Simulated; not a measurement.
# Ir2Eu4Ga6, PBE: a self-consistent calculation at fixed positions

Program: an electronic-structure code (development build), plane waves with its own PAW datasets. The cell is strained, with displaced atoms. It was generated, and needn't be a real material.

## Input

Lengths are in Å, energies in eV and positions fractional. Keys for the starting density, mixing and convergence are left out.

```yaml
crystal:
  lattice:
    - [5.601349, 0.174214, -0.0746]
    - [-2.6498, 4.662195, 0.023575]
    - [-0.114177, -0.024256, 8.804814]
  atoms:
    - { symbol: Ir, position: [0.008634, 0.015363, 0.005771] }
    - { symbol: Ir, position: [0.048906, 0.996137, 0.505092] }
    - { symbol: Eu, position: [0.72811, 0.31761, 0.559172] }
    - { symbol: Eu, position: [0.295292, 0.640025, 0.034634] }
    - { symbol: Eu, position: [0.644285, 0.332019, 0.940633] }
    - { symbol: Eu, position: [0.299245, 0.633394, 0.454743] }
    - { symbol: Ga, position: [0.286496, 0.166156, 0.280938] }
    - { symbol: Ga, position: [0.115142, 0.263157, 0.731545] }
    - { symbol: Ga, position: [0.798979, 0.193878, 0.234278] }
    - { symbol: Ga, position: [0.67217, 0.823647, 0.738025] }
    - { symbol: Ga, position: [0.856173, 0.740976, 0.236577] }
    - { symbol: Ga, position: [0.144866, 0.835234, 0.746589] }
kpoints:
  mp_grid: { grid: [4, 4, 2], shift: [0.0, 0.5, 0.5] }
magnetization:
  spin_polarized: false
scf:
  occupations: { method: fermi_dirac }
  lower_state_search: "off"
hamiltonian:
  pseudopotentials: { kind: paw }
  xc: pbe
basis:
  ecutwfc: 420
```

## Result

- Free energy: -81614.4866 eV per cell, -6801.2072 eV per atom (its zero depends on the PAW datasets)
- Energy extrapolated to zero smearing: -81612.9694 eV per cell
- Valence electrons: 180
- k-points at the start of the run: 16
- Spin: not polarised

Electrons near each atom are the smooth valence density's integral over a sphere (radii in Å: Ir 1.40, Eu 1.40, Ga 1.40). The spheres may overlap, only waves up to 11 Å⁻¹ are summed, and the values aren't ionic charges.

| Atom | Electrons |
|---|---|
| Ir 1 | 15.96 |
| Ir 2 | 16.19 |
| Eu 3 | 14.94 |
| Eu 4 | 14.85 |
| Eu 5 | 14.84 |
| Eu 6 | 14.91 |
| Ga 7 | 12.36 |
| Ga 8 | 12.52 |
| Ga 9 | 12.11 |
| Ga 10 | 12.19 |
| Ga 11 | 12.28 |
| Ga 12 | 12.40 |

Long-wave Fourier components of the smooth valence density, as its integral over the cell times exp(-iG·r), in electrons:

| h k l | d, Å | Re | Im |
|---|---|---|---|
| 0 0 1 | 8.802 | -2.51 | 3.79 |
| 1 0 0 | 4.955 | 27.0 | -4.57 |
| 0 1 0 | 4.742 | 16.6 | -5.04 |
| 1 -1 0 | 4.690 | 13.0 | -1.32 |
| 0 0 2 | 4.401 | 3.96 | -4.71 |
| 1 0 -1 | 4.365 | -4.61 | 4.22 |
| 1 0 1 | 4.272 | -3.60 | 5.01 |
| 0 1 -1 | 4.183 | 2.16 | 0.53 |
| 1 -1 -1 | 4.173 | 5.57 | 0.99 |
| 0 1 1 | 4.167 | -5.77 | 2.27 |
| 1 -1 1 | 4.106 | -0.60 | -0.94 |
| 1 0 -2 | 3.333 | -13.2 | -1.20 |
| 1 0 2 | 3.250 | 3.48 | -18.9 |
| 1 -1 -2 | 3.241 | -18.0 | -0.97 |

This state isn't known to be the ground state.
